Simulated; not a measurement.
# O3Sn2K2, a composed functional: a self-consistent calculation at fixed positions

Program: an electronic-structure code (development build), plane waves with its own PAW datasets. The cell is strained, with displaced atoms. It was generated, and needn't be a real material.

## Input

Lengths are in Å, energies in eV and positions fractional. Keys for the starting density, mixing and convergence are left out.

```yaml
crystal:
  lattice:
    - [2.832494, 1.676453, 4.700091]
    - [-2.862592, 1.663207, 4.723806]
    - [-0.02652, -3.499874, 4.770065]
  atoms:
    - { symbol: O, position: [0.994054, 0.005202, 0.504432] }
    - { symbol: O, position: [0.499064, 0.004179, 0.001581] }
    - { symbol: O, position: [0.991636, 0.507415, 0.991311] }
    - { symbol: Sn, position: [0.250741, 0.237745, 0.229884] }
    - { symbol: Sn, position: [0.769019, 0.749163, 0.761705] }
    - { symbol: K, position: [0.012833, 0.00473, 0.994976] }
    - { symbol: K, position: [0.50196, 0.495775, 0.499544] }
kpoints:
  mp_grid: { grid: [2, 2, 2], shift: [0, 0, 0] }
magnetization:
  spin_polarized: false
scf:
  occupations: { method: cold, width: 0.0485 }
hamiltonian:
  pseudopotentials: { kind: paw }
  xc:
    exchange: hjs_pbesol
    correlation: pbesol
    exx: { coeff: 0.317, omega: 0.181 }
basis:
  ecutwfc: 420
```

## Result

The hybrid ran on the mesh above. Its free energy and density were then corrected to a 4×4×4 mesh, by adding the change that a PBEsol run showed between the two meshes.

- Free energy: -16703.3464 eV per cell, -2386.1923 eV per atom (its zero depends on the PAW datasets)
- Valence electrons: 64
- k-points at the start of the run: 8
- Spin: not polarised

Electrons near each atom are the smooth valence density's integral over a sphere (radii in Å: O 0.95, Sn 1.40, K 1.40). The spheres may overlap, only waves up to 11 Å⁻¹ are summed, and the values aren't ionic charges.

| Atom | Electrons |
|---|---|
| O 1 | 5.75 |
| O 2 | 5.80 |
| O 3 | 5.84 |
| Sn 4 | 12.67 |
| Sn 5 | 12.82 |
| K 6 | 7.86 |
| K 7 | 7.86 |

Long-wave Fourier components of the smooth valence density, as its integral over the cell times exp(-iG·r), in electrons:

| h k l | d, Å | Re | Im |
|---|---|---|---|
| 0 0 1 | 4.892 | 7.61 | 0.66 |
| 1 1 1 | 4.730 | -20.4 | -0.71 |
| 0 1 0 | 4.692 | 6.19 | -0.42 |
| 1 0 0 | 4.687 | 6.59 | -0.06 |
| 1 1 0 | 4.134 | -12.7 | -0.09 |
| 0 1 1 | 4.121 | -12.6 | -1.04 |
| 1 0 1 | 4.083 | -12.6 | 0.84 |
| 1 1 2 | 2.956 | 20.7 | -0.21 |
| 1 0 -1 | 2.954 | 21.5 | -2.43 |
| 0 1 -1 | 2.942 | 21.5 | 0.43 |
| 1 2 1 | 2.884 | 20.4 | 0.96 |
| 2 1 1 | 2.869 | 20.2 | -2.25 |
| 1 -1 0 | 2.848 | 20.7 | -2.28 |
| 1 1 -1 | 2.533 | -12.3 | -0.54 |

This state isn't known to be the ground state.
